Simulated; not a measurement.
# Cu2Ga2S4, a composed functional: a self-consistent calculation at fixed positions

Program: an electronic-structure code (development build), plane waves with its own PAW datasets. The cell is strained, with displaced atoms. It was generated, and needn't be a real material.

## Input

Lengths are in Å, energies in eV and positions fractional. Keys for the starting density, mixing and convergence are left out.

```yaml
crystal:
  lattice:
    - [-0.031083, 5.410714, -0.025098]
    - [5.439396, -0.031083, 0.061876]
    - [2.643563, 2.714392, -5.374677]
  atoms:
    - { symbol: Cu, position: [0.993229, 0.009426, 0.00282] }
    - { symbol: Cu, position: [0.715296, 0.235143, 0.487738] }
    - { symbol: Ga, position: [0.487925, 0.494435, 0.984127] }
    - { symbol: Ga, position: [0.266665, 0.724631, 0.492226] }
    - { symbol: S, position: [0.371866, 0.38459, 0.766034] }
    - { symbol: S, position: [0.610104, 0.147363, 0.246007] }
    - { symbol: S, position: [0.875379, 0.860826, 0.747328] }
    - { symbol: S, position: [0.155349, 0.630362, 0.240227] }
kpoints:
  mp_grid: { grid: [2, 2, 2], shift: [0, 0, 0] }
magnetization:
  spin_polarized: false
scf:
  occupations: { method: fermi_dirac }
hamiltonian:
  pseudopotentials: { kind: paw }
  xc:
    exchange: pbe
    correlation: pbe
    exx: { coeff: 0.226, omega: 0.318 }
basis:
  ecutwfc: 420
```

## Result

The hybrid ran on the mesh above. Its free energy and density were then corrected to a 4×4×4 mesh, by adding the change that a PBE run showed between the two meshes.

- Free energy: -24429.8897 eV per cell, -3053.7362 eV per atom (its zero depends on the PAW datasets)
- Valence electrons: 88
- k-points at the start of the run: 8
- Spin: not polarised

Electrons near each atom are the smooth valence density's integral over a sphere (radii in Å: Cu 1.40, Ga 1.40, S 1.32). The spheres may overlap, only waves up to 11 Å⁻¹ are summed, and the values aren't ionic charges.

| Atom | Electrons |
|---|---|
| Cu 1 | 18.52 |
| Cu 2 | 18.65 |
| Ga 3 | 12.53 |
| Ga 4 | 12.18 |
| S 5 | 5.63 |
| S 6 | 5.55 |
| S 7 | 5.37 |
| S 8 | 5.47 |

Long-wave Fourier components of the smooth valence density, as the integral over the cell of the density times exp(-iG·r), in electrons:

| h k l | d, Å | Re | Im |
|---|---|---|---|
| 0 0 1 | 5.392 | 0.82 | -1.10 |
| 0 1 0 | 4.900 | 5.10 | -7.35 |
| 1 0 1 | 4.853 | 10.7 | -6.32 |
| 1 0 0 | 4.818 | 0.46 | 4.75 |
| 0 1 1 | 4.812 | 4.16 | 2.98 |
| 1 -1 0 | 3.857 | 0.53 | 2.35 |
| 1 1 1 | 3.814 | 1.04 | -6.11 |
| 1 -1 1 | 3.171 | 47.6 | 15.1 |
| 1 1 0 | 3.128 | 48.0 | 17.1 |
| 1 -1 -1 | 3.104 | 47.6 | -11.8 |
| 1 1 2 | 3.100 | 45.2 | -0.97 |
| 0 1 -1 | 3.030 | 6.62 | 5.66 |
| 1 0 2 | 3.006 | 1.40 | 2.35 |
| 1 0 -1 | 2.982 | 9.34 | -5.40 |

This state isn't known to be the ground state.
